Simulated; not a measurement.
# Tm2Te2, PBE: a self-consistent calculation at fixed positions

Program: an electronic-structure code (development build), plane waves with its own PAW datasets. The cell is a known structure type with other elements put in, at an estimated volume. It was generated, and needn't be a real material.

## Input

Lengths are in Å, energies in eV and positions fractional. Keys for the starting density, mixing and convergence are left out.

```yaml
crystal:
  lattice:
    - [3.10237964, 3.10237964, 6.20475929]
    - [6.20475929, 3.10237964, 3.10237964]
    - [3.10237964, 6.20475929, 3.10237964]
  atoms:
    - { symbol: Tm, position: [0.0, 0.0, 0.0], spin: 2.0 }
    - { symbol: Tm, position: [0.5, 0.5, 0.5], spin: 2.0 }
    - { symbol: Te, position: [0.25, 0.25, 0.25] }
    - { symbol: Te, position: [0.75, 0.75, 0.75] }
kpoints:
  mp_grid: { grid: [5, 5, 5], shift: [0.5, 0.5, 0.5] }
magnetization:
  spin_polarized: true
scf:
  occupations: { method: fermi_dirac }
hamiltonian:
  pseudopotentials: { kind: paw }
  xc: pbe
basis:
  ecutwfc: 420
```

## Result

- Free energy: -39789.3909 eV per cell, -9947.3477 eV per atom (its zero depends on the PAW datasets)
- Energy extrapolated to zero smearing: -39789.1747 eV per cell
- Valence electrons: 78
- k-points at the start of the run: 63 (the crystal's symmetry wasn't imposed)
- Spin: collinear
- Total spin moment of the cell: about 2.3 μB

Electrons near each atom are the smooth valence density's integral over a sphere (radii in Å: Tm 1.40, Te 1.40). The spheres may overlap, only waves up to 11 Å⁻¹ are summed, and the values aren't ionic charges. The spin moments are the program's own, from other spheres that don't overlap.

| Atom | Electrons | Spin moment, μB |
|---|---|---|
| Tm 1 | 20.89 | 1.17 |
| Tm 2 | 20.89 | 1.17 |
| Te 3 | 14.31 | 0.00 |
| Te 4 | 14.31 | 0.00 |

Long-wave Fourier components of the smooth valence density, as its integral over the cell times exp(-iG·r), in electrons:

| h k l | d, Å | Re | Im |
|---|---|---|---|
| 0 1 1 | 3.582 | 12.8 | 0.00 |
| 1 0 1 | 3.582 | 12.8 | 0.00 |
| 1 1 0 | 3.582 | 12.8 | 0.00 |
| 2 2 2 | 3.582 | 12.8 | 0.00 |
| 1 2 1 | 3.102 | 51.6 | 0.00 |
| 1 1 2 | 3.102 | 51.6 | 0.00 |
| 2 1 1 | 3.102 | 51.6 | 0.00 |
| 0 1 -1 | 2.194 | 38.9 | 0.00 |
| 1 0 -1 | 2.194 | 38.9 | 0.00 |
| 1 -1 0 | 2.194 | 38.9 | 0.00 |
| 2 3 3 | 2.194 | 38.9 | 0.00 |
| 3 2 3 | 2.194 | 38.9 | 0.00 |
| 3 3 2 | 2.194 | 38.9 | 0.00 |
| 0 2 0 | 1.871 | 11.1 | 0.00 |

This state isn't known to be the ground state. An open f shell has many self-consistent states, and a run often ends in a higher one.
